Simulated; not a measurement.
# In2LuPt2SBeO4, r2SCAN: a self-consistent calculation at fixed positions

Program: an electronic-structure code (development build), plane waves with its own PAW datasets. The cell is a stack of two films. It was generated, and needn't be a real material.

## Input

Lengths are in Å, energies in eV and positions fractional. Keys for the starting density, mixing and convergence are left out.

```yaml
crystal:
  lattice:
    - [4.518146, -0.009677, 0.007016]
    - [2.269837, -5.006049, -0.007614]
    - [0.012845, 0.018305, 8.219003]
  atoms:
    - { symbol: In, position: [0.698668, 0.009692, 0.435835] }
    - { symbol: In, position: [0.905192, 0.562432, 0.275933] }
    - { symbol: Lu, position: [0.221159, 0.921902, 0.075124] }
    - { symbol: Pt, position: [0.523448, 0.35503, 0.220114] }
    - { symbol: Pt, position: [0.121045, 0.203336, 0.511734] }
    - { symbol: S, position: [0.657291, 0.782521, 0.667722] }
    - { symbol: Be, position: [0.289494, 0.432775, 0.760254] }
    - { symbol: O, position: [0.019245, 0.513216, 0.679373] }
    - { symbol: O, position: [0.610904, 0.126563, 0.712857] }
    - { symbol: O, position: [0.474555, 0.670098, 0.760891] }
    - { symbol: O, position: [0.198429, 0.421181, 0.912651] }
kpoints:
  mp_grid: { grid: [5, 4, 3], shift: [0.5, 0.0, 0.0] }
magnetization:
  spin_polarized: false
scf:
  occupations: { method: fermi_dirac }
  lower_state_search: "off"
hamiltonian:
  pseudopotentials: { kind: paw }
  xc: r2scan
basis:
  ecutwfc: 500
```

## Result

- Free energy: -54306.7645 eV per cell, -4936.9786 eV per atom (its zero depends on the PAW datasets)
- Energy extrapolated to zero smearing: -54306.7012 eV per cell
- Valence electrons: 119
- k-points at the start of the run: 31
- Spin: not polarised

Electrons near each atom are the smooth valence density's integral over a sphere (radii in Å: In 1.40, Lu 1.40, Pt 1.40, S 1.32, Be 1.31, O 0.95). The spheres may overlap, only waves up to 11 Å⁻¹ are summed, and the values aren't ionic charges.

| Atom | Electrons |
|---|---|
| In 1 | 11.98 |
| In 2 | 11.77 |
| Lu 3 | 22.48 |
| Pt 4 | 17.13 |
| Pt 5 | 17.17 |
| S 6 | 7.32 |
| Be 7 | 6.82 |
| O 8 | 6.00 |
| O 9 | 5.64 |
| O 10 | 6.00 |
| O 11 | 5.73 |

Long-wave Fourier components of the smooth valence density, as its integral over the cell times exp(-iG·r), in electrons:

| h k l | d, Å | Re | Im |
|---|---|---|---|
| 0 0 1 | 8.219 | -6.59 | -16.5 |
| 0 1 0 | 5.001 | 5.06 | -10.6 |
| 0 1 -1 | 4.281 | 3.99 | 17.1 |
| 0 1 1 | 4.264 | -5.53 | 15.7 |
| 1 1 0 | 4.124 | -5.21 | -5.56 |
| 1 0 0 | 4.111 | 0.33 | -13.7 |
| 0 0 2 | 4.109 | -3.32 | -16.8 |
| 1 1 1 | 3.688 | 23.0 | -17.7 |
| 1 1 -1 | 3.685 | 21.2 | 6.05 |
| 1 0 1 | 3.683 | -5.06 | -21.2 |
| 1 0 -1 | 3.670 | -7.92 | -22.3 |
| 0 1 -2 | 3.182 | 27.9 | 5.62 |
| 0 1 2 | 3.168 | 35.8 | -13.9 |
| 1 0 2 | 2.913 | 3.79 | -20.9 |

This state isn't known to be the ground state.
